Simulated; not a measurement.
# Zn4Ca2Sb4, PBE: a self-consistent calculation at fixed positions

Program: an electronic-structure code (development build), plane waves with its own PAW datasets. The cell is strained, with displaced atoms. It was generated, and needn't be a real material.

## Input

Lengths are in Å, energies in eV and positions fractional. Keys for the starting density, mixing and convergence are left out.

```yaml
crystal:
  lattice:
    - [6.739224, 4.067553, 0.173136]
    - [-2.131995, 3.869384, -0.005629]
    - [0.150225, 0.075809, 7.541061]
  atoms:
    - { symbol: Zn, position: [0.17976, 0.447889, 0.635319] }
    - { symbol: Zn, position: [0.650531, 0.056794, 0.651131] }
    - { symbol: Zn, position: [0.323874, 0.92703, 0.36507] }
    - { symbol: Zn, position: [0.844852, 0.51133, 0.381694] }
    - { symbol: Ca, position: [0.994132, 0.96054, 0.003887] }
    - { symbol: Ca, position: [0.506576, 0.481616, 0.97055] }
    - { symbol: Sb, position: [0.110249, 0.51733, 0.282574] }
    - { symbol: Sb, position: [0.64376, 0.939501, 0.28528] }
    - { symbol: Sb, position: [0.308723, 0.94779, 0.765903] }
    - { symbol: Sb, position: [0.834606, 0.520178, 0.740186] }
kpoints:
  mp_grid: { grid: [3, 4, 3], shift: [0.0, 0.5, 0.5] }
magnetization:
  spin_polarized: false
scf:
  occupations: { method: fermi_dirac }
  lower_state_search: "off"
hamiltonian:
  pseudopotentials: { kind: paw }
  xc: pbe
basis:
  ecutwfc: 420
```

## Result

- Free energy: -42850.4038 eV per cell, -4285.0404 eV per atom (its zero depends on the PAW datasets)
- Energy extrapolated to zero smearing: -42850.3921 eV per cell
- Valence electrons: 128
- k-points at the start of the run: 18
- Spin: not polarised

Electrons near each atom are the smooth valence density's integral over a sphere (radii in Å: Zn 1.40, Ca 1.40, Sb 1.40). The spheres may overlap, only waves up to 11 Å⁻¹ are summed, and the values aren't ionic charges.

| Atom | Electrons |
|---|---|
| Zn 1 | 11.22 |
| Zn 2 | 11.11 |
| Zn 3 | 11.14 |
| Zn 4 | 11.58 |
| Ca 5 | 8.44 |
| Ca 6 | 8.41 |
| Sb 7 | 13.44 |
| Sb 8 | 13.25 |
| Sb 9 | 13.28 |
| Sb 10 | 13.25 |

Long-wave Fourier components of the smooth valence density, as its integral over the cell times exp(-iG·r), in electrons:

| h k l | d, Å | Re | Im |
|---|---|---|---|
| 1 0 0 | 7.860 | 3.58 | -0.03 |
| 0 0 1 | 7.535 | -17.3 | 3.44 |
| 1 0 1 | 5.564 | 0.04 | -4.45 |
| 1 0 -1 | 5.323 | -3.12 | 3.13 |
| 0 1 0 | 4.414 | -2.54 | 10.1 |
| 2 0 0 | 3.930 | -18.7 | -4.51 |
| 1 1 0 | 3.916 | -25.8 | -4.80 |
| 0 1 -1 | 3.815 | -5.27 | 1.37 |
| 0 1 1 | 3.803 | 12.6 | 0.06 |
| 1 -1 0 | 3.785 | -30.9 | -3.56 |
| 0 0 2 | 3.768 | -31.9 | 12.1 |
| 2 0 1 | 3.550 | 12.4 | -8.36 |
| 1 1 1 | 3.501 | 31.7 | 7.89 |
| 1 0 2 | 3.458 | 1.00 | -1.14 |

This state isn't known to be the ground state.
